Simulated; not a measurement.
# Bi2Cm2, PBE +U: a self-consistent calculation at fixed positions

Program: an electronic-structure code (development build), plane waves with its own PAW datasets. The cell matches entry 1527406 of the Crystallography Open Database, at 1.048 times its volume per atom.

## Input

Lengths are in Å, energies in eV and positions fractional. Keys for the starting density, mixing and convergence are left out.

```yaml
crystal:
  lattice:
    - [0.0, 3.21419968, 3.21419968]
    - [6.42839937, 0.0, 6.42839937]
    - [3.21419968, 3.21419968, 0.0]
  atoms:
    - { symbol: Bi, position: [0.0, 0.0, 0.0] }
    - { symbol: Bi, position: [0.0, 0.5, 0.0] }
    - { symbol: Cm, position: [0.5, 0.25, 0.5] }
    - { symbol: Cm, position: [0.5, 0.75, 0.5] }
kpoints:
  mp_grid: { grid: [5, 3, 5], shift: [0.0, 0.5, 0.0] }
magnetization:
  spin_polarized: true
scf:
  occupations: { method: fermi_dirac }
hamiltonian:
  pseudopotentials: { kind: paw }
  xc: pbe
  hubbard:
    projectors: all-electron-ortho-atomic
    sites: [{ species: Cm, l: f, u_eff: 5.27 }]
basis:
  ecutwfc: 420
```

## Result

- Free energy: -57183.9720 eV per cell, -14295.9930 eV per atom (its zero depends on the PAW datasets)
- Energy extrapolated to zero smearing: -57183.9608 eV per cell
- Valence electrons: 66
- k-points at the start of the run: 38 (the crystal's symmetry wasn't imposed)
- Spin: collinear
- Total spin moment of the cell: about 0.0 μB

Electrons near each atom are the smooth valence density's integral over a sphere (radii in Å: Bi 1.40, Cm 1.40). The spheres may overlap, only waves up to 11 Å⁻¹ are summed, and the values aren't ionic charges. The spin moments are the program's own, from other spheres that don't overlap.

| Atom | Electrons | Spin moment, μB |
|---|---|---|
| Bi 1 | 13.07 | 0.00 |
| Bi 2 | 13.07 | 0.00 |
| Cm 3 | 15.25 | 7.01 |
| Cm 4 | 15.25 | -7.01 |

Long-wave Fourier components of the smooth valence density, as its integral over the cell times exp(-iG·r), in electrons:

| h k l | d, Å | Re | Im |
|---|---|---|---|
| 0 2 0 | 3.711 | -3.46 | 0.00 |
| 1 2 1 | 3.711 | -3.45 | 0.00 |
| 0 0 1 | 3.711 | -3.45 | 0.00 |
| 1 0 0 | 3.711 | -3.45 | 0.00 |
| 0 2 1 | 3.214 | 37.3 | 0.00 |
| 1 2 0 | 3.214 | 37.3 | 0.00 |
| 1 0 1 | 3.214 | 37.3 | 0.00 |
| 1 4 1 | 2.273 | 24.3 | 0.00 |
| 0 2 -1 | 2.273 | 24.3 | 0.00 |
| 1 -2 0 | 2.273 | 24.3 | 0.00 |
| 1 0 -1 | 2.273 | 24.3 | 0.00 |
| 1 2 2 | 2.273 | 24.3 | 0.00 |
| 2 2 1 | 2.273 | 24.3 | 0.00 |
| 0 4 1 | 1.938 | -2.34 | 0.00 |

This state isn't known to be the ground state. An open f shell has many self-consistent states, and a run often ends in a higher one.
